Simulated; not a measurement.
# SeTi, a composed functional: a self-consistent calculation at fixed positions

Program: an electronic-structure code (development build), plane waves with its own PAW datasets. The cell is a known structure type with other elements put in, at an estimated volume. It was generated, and needn't be a real material.

## Input

Lengths are in Å, energies in eV and positions fractional. Keys for the starting density, mixing and convergence are left out.

```yaml
crystal:
  lattice:
    - [0.0, 2.718477, 2.718477]
    - [2.718477, 0.0, 2.718477]
    - [2.718477, 2.718477, 0.0]
  atoms:
    - { symbol: Se, position: [0.5, 0.5, 0.5] }
    - { symbol: Ti, position: [0.0, 0.0, 0.0], spin: 1.0 }
kpoints:
  mp_grid: { grid: [6, 6, 6], shift: [0, 0, 0] }
magnetization:
  spin_polarized: true
scf:
  occupations: { method: cold, width: 0.1958 }
hamiltonian:
  pseudopotentials: { kind: paw }
  xc:
    exchange: pbe
    correlation: pbe
    exx: { coeff: 0.194, omega: 0.288 }
basis:
  ecutwfc: 420
```

## Result

- Free energy: -7971.3836 eV per cell, -3985.6918 eV per atom (its zero depends on the PAW datasets)
- Energy extrapolated to zero smearing: -7971.3874 eV per cell
- Valence electrons: 28
- k-points at the start of the run: 16
- Spin: collinear
- Total spin moment of the cell: about 2.0 μB

Electrons near each atom are the smooth valence density's integral over a sphere (radii in Å: Se 1.40, Ti 1.40). The spheres may overlap, only waves up to 11 Å⁻¹ are summed, and the values aren't ionic charges. The spin moments are the program's own, from other spheres that don't overlap.

| Atom | Electrons | Spin moment, μB |
|---|---|---|
| Se 1 | 15.23 | 0.01 |
| Ti 2 | 10.77 | 1.56 |

Long-wave Fourier components of the smooth valence density, as the integral over the cell of the density times exp(-iG·r), in electrons:

| h k l | d, Å | Re | Im |
|---|---|---|---|
| 0 0 1 | 3.139 | -3.69 | 0.00 |
| 0 1 0 | 3.139 | -3.69 | 0.00 |
| 1 0 0 | 3.139 | -3.65 | 0.00 |
| 1 1 1 | 3.139 | -3.69 | 0.00 |
| 0 1 1 | 2.719 | 16.9 | 0.00 |
| 1 0 1 | 2.719 | 16.9 | 0.00 |
| 1 1 0 | 2.719 | 16.9 | 0.00 |
| 0 1 -1 | 1.922 | 12.0 | 0.00 |
| 1 0 -1 | 1.922 | 12.2 | 0.00 |
| 1 1 2 | 1.922 | 12.0 | 0.00 |
| 1 2 1 | 1.922 | 12.0 | 0.00 |
| 1 -1 0 | 1.922 | 12.2 | 0.00 |
| 2 1 1 | 1.922 | 12.2 | 0.00 |
| 0 1 2 | 1.639 | -2.54 | 0.00 |

This state isn't known to be the ground state.
